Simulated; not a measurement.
# C2Rb2Pd, r2SCAN: a self-consistent calculation at fixed positions

Program: an electronic-structure code (development build), plane waves with its own PAW datasets. The cell is strained, with displaced atoms. It was generated, and needn't be a real material.

## Input

Lengths are in Å, energies in eV and positions fractional. Keys for the starting density, mixing and convergence are left out.

```yaml
crystal:
  lattice:
    - [2.676884, 4.564153, -0.090148]
    - [-2.782457, 4.625106, -0.027856]
    - [-0.061486, -0.067248, 5.45247]
  atoms:
    - { symbol: C, position: [0.049894, 0.985294, 0.393201] }
    - { symbol: C, position: [0.994508, 0.007949, 0.609165] }
    - { symbol: Rb, position: [0.341051, 0.298633, 0.285771] }
    - { symbol: Rb, position: [0.665634, 0.662726, 0.737992] }
    - { symbol: Pd, position: [0.991725, 0.010718, 0.019949] }
kpoints:
  mp_grid: { grid: [4, 4, 4], shift: [0.5, 0.5, 0.0] }
magnetization:
  spin_polarized: false
scf:
  occupations: { method: fermi_dirac, width: 0.015 }
  lower_state_search: "off"
hamiltonian:
  pseudopotentials: { kind: paw }
  xc: r2scan
basis:
  ecutwfc: 500
```

## Result

- Free energy: -14044.7483 eV per cell, -2808.9497 eV per atom (its zero depends on the PAW datasets)
- Energy extrapolated to zero smearing: -14044.7483 eV per cell
- Valence electrons: 44
- k-points at the start of the run: 32
- Spin: not polarised

Electrons near each atom are the smooth valence density's integral over a sphere (radii in Å: C 1.06, Rb 1.40, Pd 1.40). The spheres may overlap, only waves up to 11 Å⁻¹ are summed, and the values aren't ionic charges.

| Atom | Electrons |
|---|---|
| C 1 | 4.38 |
| C 2 | 4.30 |
| Rb 3 | 7.48 |
| Rb 4 | 7.47 |
| Pd 5 | 17.38 |

Long-wave Fourier components of the smooth valence density, as its integral over the cell times exp(-iG·r), in electrons:

| h k l | d, Å | Re | Im |
|---|---|---|---|
| 0 0 1 | 5.450 | 8.19 | -1.79 |
| 0 1 0 | 4.740 | 16.6 | -1.50 |
| 1 0 0 | 4.645 | 14.9 | 0.01 |
| 1 1 0 | 4.593 | 14.6 | -1.69 |
| 1 0 -1 | 3.593 | 18.8 | 3.32 |
| 0 1 1 | 3.589 | 0.34 | -2.98 |
| 0 1 -1 | 3.564 | 18.2 | 2.52 |
| 1 1 -1 | 3.557 | 1.80 | 0.59 |
| 1 0 1 | 3.480 | 0.67 | 0.48 |
| 1 1 1 | 3.469 | 17.2 | -1.04 |
| 1 -1 0 | 2.729 | 21.7 | -0.39 |
| 0 0 2 | 2.725 | 4.49 | -1.69 |
| 1 2 0 | 2.697 | 21.5 | 0.26 |
| 2 1 0 | 2.644 | 20.9 | -0.05 |

This state isn't known to be the ground state.
